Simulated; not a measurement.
# O8Zn2Fe4Ge2, a composed functional: a self-consistent calculation at fixed positions

Program: an electronic-structure code (development build), plane waves with its own PAW datasets. The cell is a slab in vacuum. It was generated, and needn't be a real material.

## Input

Lengths are in Å, energies in eV and positions fractional. Keys for the starting density, mixing and convergence are left out.

```yaml
crystal:
  lattice:
    - [6.730779, 0.0, 0.0]
    - [-0.049531, -5.063019, 0.0]
    - [0.0, 0.0, 20.64870936]
  atoms:
    - { symbol: O, position: [0.259191, 0.34917, 0.44335862] }
    - { symbol: O, position: [0.776462, 0.820525, 0.55156612] }
    - { symbol: Zn, position: [0.029366, 0.995173, 0.54380998] }
    - { symbol: Zn, position: [0.531824, 0.490517, 0.45100619] }
    - { symbol: O, position: [0.739399, 0.442652, 0.41164801] }
    - { symbol: O, position: [0.276789, 0.946927, 0.588352] }
    - { symbol: O, position: [0.553102, 0.387548, 0.52253638] }
    - { symbol: O, position: [0.055797, 0.886411, 0.47017942] }
    - { symbol: Fe, position: [0.764907, 0.974377, 0.42322869], spin: 4.0 }
    - { symbol: Fe, position: [0.271939, 0.486859, 0.57736539], spin: -4.0 }
    - { symbol: Ge, position: [0.256533, 0.013926, 0.42348878] }
    - { symbol: Ge, position: [0.782185, 0.47313, 0.57822559] }
    - { symbol: O, position: [0.94974, 0.324782, 0.53796272] }
    - { symbol: O, position: [0.439484, 0.840675, 0.46017967] }
    - { symbol: Fe, position: [0.52228, 0.002599, 0.5447697], spin: 4.0 }
    - { symbol: Fe, position: [0.00523, 0.514163, 0.44810895], spin: -4.0 }
kpoints:
  mp_grid: { grid: [3, 4, 1], shift: [0.0, 0.5, 0.0] }
magnetization:
  spin_polarized: true
scf:
  occupations: { method: fermi_dirac }
hamiltonian:
  pseudopotentials: { kind: paw }
  xc:
    exchange: { pbe: { weight: 1.0, kappa: 0.996, mu: 0.2197 } }
    correlation: lda
efield:
  axis: 3
  dipole_correction: true
  amplitude: 0.136
basis:
  ecutwfc: 420
```

## Result

- Free energy: -38010.6808 eV per cell, -2375.6676 eV per atom (its zero depends on the PAW datasets)
- Energy extrapolated to zero smearing: -38010.5236 eV per cell
- Valence electrons: 164
- k-points at the start of the run: 6
- Spin: collinear
- Total spin moment of the cell: about 0.2 μB

Electrons near each atom are the smooth valence density's integral over a sphere (radii in Å: O 0.95, Zn 1.40, Fe 1.40, Ge 1.40). The spheres may overlap, only waves up to 11 Å⁻¹ are summed, and the values aren't ionic charges. The spin moments are the program's own, from other spheres that don't overlap.

| Atom | Electrons | Spin moment, μB |
|---|---|---|
| O 1 | 5.85 | -0.10 |
| O 2 | 5.80 | 0.11 |
| Zn 3 | 13.37 | 0.00 |
| Zn 4 | 14.04 | 0.00 |
| O 5 | 5.78 | -0.09 |
| O 6 | 5.64 | 0.14 |
| O 7 | 5.98 | 0.06 |
| O 8 | 6.01 | -0.05 |
| Fe 9 | 14.89 | 2.97 |
| Fe 10 | 14.85 | -3.02 |
| Ge 11 | 14.68 | 0.00 |
| Ge 12 | 14.49 | 0.00 |
| O 13 | 6.03 | -0.07 |
| O 14 | 5.90 | 0.10 |
| Fe 15 | 15.85 | 3.22 |
| Fe 16 | 15.79 | -3.11 |

Long-wave Fourier components of the smooth valence density, as its integral over the cell times exp(-iG·r), in electrons:

| h k l | d, Å | Re | Im |
|---|---|---|---|
| 0 0 1 | 20.649 | -150 | -1.42 |
| 0 0 2 | 10.324 | 113 | 2.49 |
| 0 0 3 | 6.883 | -61.6 | -2.96 |
| 1 0 0 | 6.731 | 0.89 | 1.15 |
| 1 0 1 | 6.399 | 2.03 | -2.89 |
| 1 0 -1 | 6.399 | -3.55 | 0.65 |
| 1 0 2 | 5.638 | -3.57 | 4.26 |
| 1 0 -2 | 5.638 | 4.35 | -2.15 |
| 0 0 4 | 5.162 | 9.36 | 2.71 |
| 0 1 0 | 5.063 | -0.29 | -1.14 |
| 0 1 1 | 4.917 | 0.48 | -3.97 |
| 0 1 -1 | 4.917 | -0.63 | 5.81 |
| 1 0 3 | 4.812 | 2.66 | -5.04 |
| 1 0 -3 | 4.812 | -2.33 | 3.09 |

This state isn't known to be the ground state.
